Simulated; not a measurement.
# Br2S4Al2, a composed functional: a self-consistent calculation at fixed positions

Program: an electronic-structure code (development build), plane waves with its own PAW datasets. The cell is a known structure type with other elements put in, at an estimated volume. It was generated, and needn't be a real material.

## Input

Lengths are in Å, energies in eV and positions fractional. Keys for the starting density, mixing and convergence are left out.

```yaml
crystal:
  lattice:
    - [0.0, 5.989043, 0.0]
    - [5.989043, 0.0, 0.0]
    - [2.994522, 2.994522, -5.40482]
  atoms:
    - { symbol: Br, position: [0.0, 0.0, 0.0] }
    - { symbol: Br, position: [0.75, 0.25, 0.5] }
    - { symbol: S, position: [0.375, 0.395, 0.75] }
    - { symbol: S, position: [0.605, 0.125, 0.25] }
    - { symbol: S, position: [0.875, 0.855, 0.75] }
    - { symbol: S, position: [0.145, 0.625, 0.25] }
    - { symbol: Al, position: [0.5, 0.5, 0.0] }
    - { symbol: Al, position: [0.25, 0.75, 0.5] }
kpoints:
  mp_grid: { grid: [4, 4, 4], shift: [0.0, 0.0, 0.0] }
magnetization:
  spin_polarized: false
scf:
  occupations: { method: fermi_dirac }
  lower_state_search: "off"
hamiltonian:
  pseudopotentials: { kind: paw }
  xc: { exchange: r2scan, correlation: pbesol }
basis:
  ecutwfc: 500
```

## Result

- Free energy: -10315.9044 eV per cell, -1289.4881 eV per atom (its zero depends on the PAW datasets)
- Energy extrapolated to zero smearing: -10315.8260 eV per cell
- Valence electrons: 44
- k-points at the start of the run: 13
- Spin: not polarised

Electrons near each atom are the smooth valence density's integral over a sphere (radii in Å: Br 1.40, S 1.32, Al 1.40). The spheres may overlap, only waves up to 11 Å⁻¹ are summed, and the values aren't ionic charges.

| Atom | Electrons |
|---|---|
| Br 1 | 6.08 |
| Br 2 | 6.08 |
| S 3 | 5.29 |
| S 4 | 5.29 |
| S 5 | 5.29 |
| S 6 | 5.29 |
| Al 7 | 1.90 |
| Al 8 | 1.90 |

Long-wave Fourier components of the smooth valence density, as its integral over the cell times exp(-iG·r), in electrons:

| h k l | d, Å | Re | Im |
|---|---|---|---|
| 0 1 0 | 5.239 | 2.80 | -2.80 |
| 0 1 1 | 5.239 | 2.80 | 2.80 |
| 1 0 0 | 5.239 | 2.80 | 2.80 |
| 1 0 1 | 5.239 | 2.80 | -2.80 |
| 1 1 0 | 3.333 | 7.85 | 12.2 |
| 1 1 2 | 3.333 | 7.85 | -12.2 |
| 1 -1 1 | 3.333 | 7.85 | 12.2 |
| 1 -1 -1 | 3.333 | 7.85 | -12.2 |
| 0 1 -1 | 3.087 | 3.02 | 3.02 |
| 1 0 -1 | 3.087 | 3.02 | -3.02 |
| 0 1 2 | 3.087 | 3.02 | -3.02 |
| 1 0 2 | 3.087 | 3.02 | 3.02 |
| 0 2 1 | 2.994 | -3.64 | 0.00 |
| 2 0 1 | 2.994 | -3.64 | 0.00 |

This state isn't known to be the ground state.
